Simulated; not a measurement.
# Pr2B12, PBE: a self-consistent calculation at fixed positions

Program: an electronic-structure code (development build), plane waves with its own PAW datasets. The cell is a slab in vacuum. It was generated, and needn't be a real material.

## Input

Lengths are in Å, energies in eV and positions fractional. Keys for the starting density, mixing and convergence are left out.

```yaml
crystal:
  lattice:
    - [4.080389, 0.0, 0.0]
    - [0.014427, 4.144455, 0.0]
    - [0.0, 0.0, 19.003602]
  atoms:
    - { symbol: Pr, position: [0.965389, 0.996365, 0.145942] }
    - { symbol: Pr, position: [0.991169, 0.045223, 0.353599] }
    - { symbol: B, position: [0.469158, 0.509832, 0.184423] }
    - { symbol: B, position: [0.53135, 0.558042, 0.401477] }
    - { symbol: B, position: [0.196181, 0.495667, 0.027441] }
    - { symbol: B, position: [0.224713, 0.525805, 0.251541] }
    - { symbol: B, position: [0.45335, 0.468836, 0.092336] }
    - { symbol: B, position: [0.487896, 0.499754, 0.322272] }
    - { symbol: B, position: [0.828019, 0.50909, 0.024193] }
    - { symbol: B, position: [0.796054, 0.53123, 0.251271] }
    - { symbol: B, position: [0.485313, 0.225725, 0.03539] }
    - { symbol: B, position: [0.515497, 0.22927, 0.246071] }
    - { symbol: B, position: [0.518173, 0.780846, 0.037107] }
    - { symbol: B, position: [0.523585, 0.805625, 0.249605] }
kpoints:
  mp_grid: { grid: [5, 4, 1], shift: [0.5, 0.0, 0.0] }
magnetization:
  spin_polarized: false
scf:
  occupations: { method: fermi_dirac }
  lower_state_search: "off"
hamiltonian:
  pseudopotentials: { kind: paw }
  xc: pbe
basis:
  ecutwfc: 420
```

## Result

- Free energy: -15736.6854 eV per cell, -1124.0490 eV per atom (its zero depends on the PAW datasets)
- Energy extrapolated to zero smearing: -15736.2972 eV per cell
- Valence electrons: 62
- k-points at the start of the run: 11
- Spin: not polarised

Electrons near each atom are the smooth valence density's integral over a sphere (radii in Å: Pr 1.40, B 1.15). The spheres may overlap, only waves up to 11 Å⁻¹ are summed, and the values aren't ionic charges.

| Atom | Electrons |
|---|---|
| Pr 1 | 10.36 |
| Pr 2 | 10.35 |
| B 3 | 3.63 |
| B 4 | 2.68 |
| B 5 | 3.64 |
| B 6 | 3.77 |
| B 7 | 3.77 |
| B 8 | 3.56 |
| B 9 | 3.25 |
| B 10 | 3.61 |
| B 11 | 3.46 |
| B 12 | 3.64 |
| B 13 | 3.20 |
| B 14 | 3.66 |

Long-wave Fourier components of the smooth valence density, as its integral over the cell times exp(-iG·r), in electrons:

| h k l | d, Å | Re | Im |
|---|---|---|---|
| 0 0 1 | 19.004 | 11.5 | -42.8 |
| 0 0 2 | 9.502 | -8.57 | -4.04 |
| 0 0 3 | 6.335 | 8.68 | -6.71 |
| 0 0 4 | 4.751 | -4.09 | -6.44 |
| 0 1 0 | 4.144 | 1.32 | -0.87 |
| 1 0 0 | 4.080 | 2.20 | 1.84 |
| 0 1 1 | 4.049 | -3.51 | -2.44 |
| 0 1 -1 | 4.049 | -2.23 | 3.43 |
| 1 0 1 | 3.989 | -0.63 | -3.02 |
| 1 0 -1 | 3.989 | -3.69 | 2.49 |
| 0 0 5 | 3.801 | 4.21 | 2.64 |
| 0 1 2 | 3.799 | -1.64 | 0.47 |
| 0 1 -2 | 3.799 | -4.02 | -0.46 |
| 1 0 2 | 3.749 | -1.72 | 0.45 |

This state isn't known to be the ground state.
